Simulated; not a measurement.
# O2H2Li2N, r2SCAN: a self-consistent calculation at fixed positions

Program: an electronic-structure code (development build), plane waves with its own PAW datasets. The cell is a crystal's, with a point defect. It was generated, and needn't be a real material.

## Input

Lengths are in Å, energies in eV and positions fractional. Keys for the starting density, mixing and convergence are left out.

```yaml
crystal:
  lattice:
    - [3.822096, 0.010522, -0.01748]
    - [0.010522, 3.819234, 0.005666]
    - [-0.021365, 0.006925, 4.61765]
  atoms:
    - { symbol: O, position: [0.990888, 0.505621, 0.192906] }
    - { symbol: O, position: [0.498492, 0.006904, 0.80538] }
    - { symbol: H, position: [0.01085, 0.503008, 0.407956] }
    - { symbol: H, position: [0.514056, 0.009899, 0.59444] }
    - { symbol: Li, position: [0.0039, 0.990894, 0.003732] }
    - { symbol: Li, position: [0.490236, 0.48723, 0.985142] }
    - { symbol: "N", position: [0.339291, 0.679409, 0.47061] }
kpoints:
  mp_grid: { grid: [5, 5, 4], shift: [0.0, 0.0, 0.0] }
magnetization:
  spin_polarized: false
scf:
  occupations: { method: fermi_dirac, width: 0.0397 }
  lower_state_search: "off"
hamiltonian:
  pseudopotentials: { kind: paw }
  xc: r2scan
basis:
  ecutwfc: 500
```

## Result

- Free energy: -1961.5707 eV per cell, -280.2244 eV per atom (its zero depends on the PAW datasets)
- Energy extrapolated to zero smearing: -1961.5505 eV per cell
- Valence electrons: 25
- k-points at the start of the run: 51
- Spin: not polarised

Electrons near each atom are the smooth valence density's integral over a sphere (radii in Å: O 0.95, H 0.66, Li 1.40, N 1.02). The spheres may overlap, only waves up to 11 Å⁻¹ are summed, and the values aren't ionic charges.

| Atom | Electrons |
|---|---|
| O 1 | 5.77 |
| O 2 | 5.81 |
| H 3 | 1.03 |
| H 4 | 1.06 |
| Li 5 | 2.99 |
| Li 6 | 3.05 |
| N 7 | 4.39 |

Long-wave Fourier components of the smooth valence density, as its integral over the cell times exp(-iG·r), in electrons:

| h k l | d, Å | Re | Im |
|---|---|---|---|
| 0 0 1 | 4.617 | 2.93 | -0.56 |
| 1 0 0 | 3.822 | -2.14 | -3.25 |
| 0 1 0 | 3.819 | -1.62 | 3.41 |
| 1 0 -1 | 2.958 | 1.92 | 11.4 |
| 0 1 1 | 2.947 | 2.34 | 6.05 |
| 0 1 -1 | 2.939 | 0.40 | -11.7 |
| 1 0 1 | 2.931 | 1.56 | -6.13 |
| 1 1 0 | 2.709 | -2.91 | 0.13 |
| 1 -1 0 | 2.694 | -7.25 | 1.77 |
| 1 1 -1 | 2.341 | -0.52 | 0.81 |
| 1 -1 -1 | 2.336 | 2.43 | -2.74 |
| 1 1 1 | 2.332 | -1.63 | 0.16 |
| 1 -1 1 | 2.318 | 2.93 | -2.09 |
| 0 0 2 | 2.309 | 0.27 | 1.07 |

This state isn't known to be the ground state.
